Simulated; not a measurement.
# CoCl2, a composed functional: a self-consistent calculation at fixed positions

Program: an electronic-structure code (development build), plane waves with its own PAW datasets. The cell is a known structure type with other elements put in, then strained and with its atoms displaced. It was generated, and needn't be a real material.

## Input

Lengths are in Å, energies in eV and positions fractional. Keys for the starting density, mixing and convergence are left out.

```yaml
crystal:
  lattice:
    - [-0.007148, -1.918521, 3.047294]
    - [0.900388, -1.519962, -3.000851]
    - [5.166588, 1.737565, 3.091678]
  atoms:
    - { symbol: Co, position: [0.982156, 0.942197, 0.007768], spin: 3.0 }
    - { symbol: Cl, position: [0.720322, 0.263261, 0.778193], spin: 0.0 }
    - { symbol: Cl, position: [0.257868, 0.707643, 0.221076], spin: 0.0 }
kpoints:
  mp_grid: { grid: [6, 6, 3], shift: [0, 0, 0] }
magnetization:
  spin_polarized: true
scf:
  occupations: { method: fermi_dirac }
hamiltonian:
  pseudopotentials: { kind: paw }
  xc:
    exchange: pbe
    correlation: pbe
    exx: [{ coeff: 0.177, omega: 0.71 }, { coeff: 0.106 }]
basis:
  ecutwfc: 420
```

## Result

- Free energy: -7287.6028 eV per cell, -2429.2009 eV per atom (its zero depends on the PAW datasets)
- Energy extrapolated to zero smearing: -7287.6028 eV per cell
- Valence electrons: 31
- k-points at the start of the run: 56
- Spin: collinear
- Total spin moment of the cell: about 3.0 μB

Electrons near each atom are the smooth valence density's integral over a sphere (radii in Å: Co 1.39, Cl 1.28). The spheres may overlap, only waves up to 11 Å⁻¹ are summed, and the values aren't ionic charges. The spin moments are the program's own, from other spheres that don't overlap.

| Atom | Electrons | Spin moment, μB |
|---|---|---|
| Co 1 | 16.28 | 2.55 |
| Cl 2 | 6.31 | 0.12 |
| Cl 3 | 6.31 | 0.13 |

Long-wave Fourier components of the smooth valence density, as its integral over the cell times exp(-iG·r), in electrons:

| h k l | d, Å | Re | Im |
|---|---|---|---|
| 0 0 1 | 5.862 | 17.4 | -0.72 |
| 1 0 0 | 3.100 | 11.7 | 1.35 |
| 1 -1 1 | 3.029 | 12.7 | -3.70 |
| 0 1 0 | 2.934 | 10.2 | 4.25 |
| 0 0 2 | 2.931 | 6.00 | -1.23 |
| 0 1 -1 | 2.917 | 4.48 | 4.34 |
| 1 0 1 | 2.894 | 5.54 | 0.31 |
| 1 -1 0 | 2.869 | 5.49 | -2.90 |
| 1 0 -1 | 2.608 | 16.7 | 2.20 |
| 1 -1 2 | 2.542 | 16.0 | -4.01 |
| 0 1 1 | 2.404 | 14.8 | 3.81 |
| 0 1 -2 | 2.377 | 8.89 | 4.82 |
| 1 -1 -1 | 2.281 | 8.43 | -2.11 |
| 1 0 2 | 2.277 | 9.53 | 0.08 |

This state isn't known to be the ground state.
